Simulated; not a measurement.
# NSm, PBE: a self-consistent calculation at fixed positions

Program: an electronic-structure code (development build), plane waves with its own PAW datasets. The cell is a known structure type with other elements put in, then strained and with its atoms displaced. It was generated, and needn't be a real material.

## Input

Lengths are in Å, energies in eV and positions fractional. Keys for the starting density, mixing and convergence are left out.

```yaml
crystal:
  lattice:
    - [0.000437, 2.570766, 2.573496]
    - [2.571817, 0.001296, 2.572637]
    - [2.571828, 2.569919, 0.001285]
  atoms:
    - { symbol: "N", position: [0.027719, 0.987106, 0.019315] }
    - { symbol: Sm, position: [0.496144, 0.508671, 0.491311] }
kpoints:
  mp_grid: { grid: [6, 6, 6], shift: [0.0, 0.0, 0.0] }
magnetization:
  spin_polarized: false
scf:
  occupations: { method: fermi_dirac }
  lower_state_search: "off"
hamiltonian:
  pseudopotentials: { kind: paw }
  xc: pbe
basis:
  ecutwfc: 420
```

## Result

- Free energy: -8626.7776 eV per cell, -4313.3888 eV per atom (its zero depends on the PAW datasets)
- Energy extrapolated to zero smearing: -8626.4175 eV per cell
- Valence electrons: 21
- k-points at the start of the run: 112
- Spin: not polarised

Electrons near each atom are the smooth valence density's integral over a sphere (radii in Å: N 1.02, Sm 1.40). The spheres may overlap, only waves up to 11 Å⁻¹ are summed, and the values aren't ionic charges.

| Atom | Electrons |
|---|---|
| N 1 | 4.70 |
| Sm 2 | 13.71 |

Long-wave Fourier components of the smooth valence density, as the integral over the cell of the density times exp(-iG·r), in electrons:

| h k l | d, Å | Re | Im |
|---|---|---|---|
| 1 1 1 | 2.970 | -5.19 | -0.95 |
| 1 0 0 | 2.970 | -5.16 | -0.81 |
| 0 0 1 | 2.968 | -5.12 | -0.89 |
| 0 1 0 | 2.968 | -5.11 | 0.75 |
| 1 1 0 | 2.572 | 10.3 | -0.51 |
| 0 1 1 | 2.572 | 10.3 | -0.12 |
| 1 0 1 | 2.570 | 10.1 | -0.32 |
| 1 2 1 | 1.819 | 5.80 | -0.34 |
| 2 1 1 | 1.819 | 5.68 | -0.42 |
| 1 0 -1 | 1.819 | 5.81 | -0.21 |
| 1 1 2 | 1.818 | 5.70 | -0.21 |
| 1 -1 0 | 1.818 | 5.74 | -0.09 |
| 0 1 -1 | 1.817 | 5.74 | -0.12 |
| 2 2 1 | 1.552 | -1.84 | -0.31 |

This state isn't known to be the ground state. Spin polarisation was switched off, and a magnetic state may lie much lower.
